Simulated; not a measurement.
# Tb2Eu2, PBE +U: a self-consistent calculation at fixed positions

Program: an electronic-structure code (development build), plane waves with its own PAW datasets. The cell is a known structure type with other elements put in, at an estimated volume. It was generated, and needn't be a real material.

## Input

Lengths are in Å, energies in eV and positions fractional. Keys for the starting density, mixing and convergence are left out.

```yaml
crystal:
  lattice:
    - [3.23903102, 3.23903102, 6.47806203]
    - [6.47806203, 3.23903102, 3.23903102]
    - [3.23903102, 6.47806203, 3.23903102]
  atoms:
    - { symbol: Tb, position: [0.25, 0.25, 0.25], spin: 6.0 }
    - { symbol: Tb, position: [0.75, 0.75, 0.75], spin: 6.0 }
    - { symbol: Eu, position: [0.0, 0.0, 0.0], spin: 7.0 }
    - { symbol: Eu, position: [0.5, 0.5, 0.5], spin: 7.0 }
kpoints:
  mp_grid: { grid: [5, 5, 5], shift: [0.0, 0.0, 0.0] }
magnetization:
  spin_polarized: true
scf:
  occupations: { method: fermi_dirac }
hamiltonian:
  pseudopotentials: { kind: paw }
  xc: pbe
  hubbard:
    projectors: all-electron-ortho-atomic
    sites: [{ species: Eu, l: f, u_eff: 4.9 }]
basis:
  ecutwfc: 420
```

## Result

- Free energy: -37417.3633 eV per cell, -9354.3408 eV per atom (its zero depends on the PAW datasets)
- Energy extrapolated to zero smearing: -37417.0824 eV per cell
- Valence electrons: 72
- k-points at the start of the run: 63 (the crystal's symmetry wasn't imposed)
- Spin: collinear
- Total spin moment of the cell: about 26.6 μB

Electrons near each atom are the smooth valence density's integral over a sphere (radii in Å: Tb 1.40, Eu 1.40). The spheres may overlap, only waves up to 11 Å⁻¹ are summed, and the values aren't ionic charges. The spin moments are the program's own, from other spheres that don't overlap.

| Atom | Electrons | Spin moment, μB |
|---|---|---|
| Tb 1 | 16.82 | 5.90 |
| Tb 2 | 16.82 | 5.90 |
| Eu 3 | 14.99 | 7.02 |
| Eu 4 | 14.99 | 7.02 |

Long-wave Fourier components of the smooth valence density, as its integral over the cell times exp(-iG·r), in electrons:

| h k l | d, Å | Re | Im |
|---|---|---|---|
| 2 2 2 | 3.740 | -3.67 | 0.00 |
| 1 0 1 | 3.740 | -3.67 | 0.00 |
| 1 1 0 | 3.740 | -3.67 | 0.00 |
| 0 1 1 | 3.740 | -3.67 | 0.00 |
| 1 2 1 | 3.239 | 44.8 | 0.00 |
| 2 1 1 | 3.239 | 44.8 | 0.00 |
| 1 1 2 | 3.239 | 44.8 | 0.00 |
| 2 3 3 | 2.290 | 33.0 | 0.00 |
| 3 3 2 | 2.290 | 33.0 | 0.00 |
| 3 2 3 | 2.290 | 33.0 | 0.00 |
| 0 1 -1 | 2.290 | 33.0 | 0.00 |
| 1 -1 0 | 2.290 | 33.0 | 0.00 |
| 1 0 -1 | 2.290 | 33.0 | 0.00 |
| 3 4 3 | 1.953 | -3.27 | 0.00 |

This state isn't known to be the ground state. An open f shell has many self-consistent states, and a run often ends in a higher one.
